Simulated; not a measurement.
# Au2Rb2I6, PBE: a self-consistent calculation at fixed positions

Program: an electronic-structure code (development build), plane waves with its own PAW datasets. The cell matches entry 2206809 of the Crystallography Open Database, at 0.976 times its volume per atom.

## Input

Lengths are in Å, energies in eV and positions fractional. Keys for the starting density, mixing and convergence are left out.

```yaml
crystal:
  lattice:
    - [3.344383, 3.933891, 5.854128]
    - [3.344383, -3.933891, 5.854128]
    - [8.654362, 0.0, 0.0]
  atoms:
    - { symbol: Au, position: [0.0, 0.0, 0.0] }
    - { symbol: Au, position: [0.5, 0.5, 0.5] }
    - { symbol: Rb, position: [0.7328, 0.7328, 0.7643] }
    - { symbol: Rb, position: [0.2672, 0.2672, 0.2357] }
    - { symbol: I, position: [0.27012, 0.80132, 0.18228] }
    - { symbol: I, position: [0.19868, 0.72988, 0.81772] }
    - { symbol: I, position: [0.72988, 0.19868, 0.81772] }
    - { symbol: I, position: [0.80132, 0.27012, 0.18228] }
    - { symbol: I, position: [0.71716, 0.71716, 0.35074] }
    - { symbol: I, position: [0.28284, 0.28284, 0.64926] }
kpoints:
  mp_grid: { grid: [3, 3, 3], shift: [0.0, 0.0, 0.5] }
magnetization:
  spin_polarized: false
scf:
  occupations: { method: fermi_dirac, width: 0.1369 }
  lower_state_search: "off"
hamiltonian:
  pseudopotentials: { kind: paw }
  xc: pbe
basis:
  ecutwfc: 420
```

## Result

- Free energy: -77917.4306 eV per cell, -7791.7431 eV per atom (its zero depends on the PAW datasets)
- Energy extrapolated to zero smearing: -77917.4171 eV per cell
- Valence electrons: 158
- k-points at the start of the run: 10
- Spin: not polarised

Electrons near each atom are the smooth valence density's integral over a sphere (radii in Å: Au 1.40, Rb 1.40, I 1.40). The spheres may overlap, only waves up to 11 Å⁻¹ are summed, and the values aren't ionic charges.

| Atom | Electrons |
|---|---|
| Au 1 | 17.93 |
| Au 2 | 17.87 |
| Rb 3 | 7.44 |
| Rb 4 | 7.44 |
| I 5 | 15.10 |
| I 6 | 15.10 |
| I 7 | 15.10 |
| I 8 | 15.10 |
| I 9 | 15.15 |
| I 10 | 15.15 |

Long-wave Fourier components of the smooth valence density, as the integral over the cell of the density times exp(-iG·r), in electrons:

| h k l | d, Å | Re | Im |
|---|---|---|---|
| 0 0 1 | 7.515 | 8.55 | 0.00 |
| 1 0 0 | 6.530 | -2.08 | 0.00 |
| 0 1 0 | 6.530 | -2.08 | 0.00 |
| 1 1 1 | 6.410 | 6.92 | 0.00 |
| 1 1 0 | 5.854 | 45.1 | 0.00 |
| 1 0 1 | 5.785 | 46.6 | 0.00 |
| 0 1 1 | 5.785 | 46.6 | 0.00 |
| 0 1 -1 | 4.367 | 27.0 | 0.00 |
| 1 0 -1 | 4.367 | 27.0 | 0.00 |
| 1 1 2 | 4.268 | 10.6 | 0.00 |
| 1 -1 0 | 3.934 | 15.4 | 0.00 |
| 2 1 1 | 3.902 | 12.8 | 0.00 |
| 1 2 1 | 3.902 | 12.8 | 0.00 |
| 1 1 -1 | 3.795 | 54.4 | 0.00 |

This state isn't known to be the ground state.
